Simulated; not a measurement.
# NaS, PBE: a self-consistent calculation at fixed positions

Program: an electronic-structure code (development build), plane waves with its own PAW datasets. The system is an isolated atom, molecule or cluster in a periodic box.

## Input

Lengths are in Å, energies in eV and positions fractional. Keys for the starting density, mixing and convergence are left out.

```yaml
crystal:
  lattice:
    - [14.356988, 0.0, 0.0]
    - [0.0, 12.542137, 0.0]
    - [0.0, 0.0, 10.756074]
  atoms:
    - { symbol: Na, position: [0.821765, 0.234447, 0.435632] }
    - { symbol: S, position: [0.645526, 0.124264, 0.271539] }
kpoints:
  mp_grid: { grid: [1, 1, 1], shift: [0.0, 0.0, 0.0] }
magnetization:
  spin_polarized: false
scf:
  occupations: { method: fermi_dirac }
  lower_state_search: "off"
hamiltonian:
  pseudopotentials: { kind: paw }
  xc: pbe
basis:
  ecutwfc: 420
```

## Result

- Free energy: -2386.0942 eV per cell, -1193.0471 eV per atom (its zero depends on the PAW datasets)
- Energy extrapolated to zero smearing: -2385.9749 eV per cell
- Valence electrons: 15
- k-points at the start of the run: 1
- Spin: not polarised

Electrons near each atom are the smooth valence density's integral over a sphere (radii in Å: Na 1.40, S 1.32). The spheres may overlap, only waves up to 11 Å⁻¹ are summed, and the values aren't ionic charges.

| Atom | Electrons |
|---|---|
| Na 1 | 8.07 |
| S 2 | 4.89 |

Long-wave Fourier components of the smooth valence density, as its integral over the cell times exp(-iG·r), in electrons:

| h k l | d, Å | Re | Im |
|---|---|---|---|
| 1 0 0 | 14.357 | -0.29 | 12.5 |
| 0 1 0 | 12.542 | 5.26 | -12.6 |
| 0 0 1 | 10.756 | -8.35 | -9.33 |
| 1 1 0 | 9.445 | 8.45 | 3.20 |
| 1 -1 0 | 9.445 | -12.9 | 5.03 |
| 1 0 1 | 8.608 | 4.84 | -5.22 |
| 1 0 -1 | 8.608 | -10.2 | -9.45 |
| 0 1 1 | 8.165 | -8.55 | 3.54 |
| 0 1 -1 | 8.165 | 5.91 | 12.3 |
| 2 0 0 | 7.178 | -6.50 | 0.85 |
| 1 1 1 | 7.097 | -2.62 | -2.05 |
| 1 1 -1 | 7.097 | -11.3 | 5.42 |
| 1 -1 1 | 7.097 | 9.39 | 4.22 |
| 1 -1 -1 | 7.097 | 4.61 | -12.0 |

This state isn't known to be the ground state.
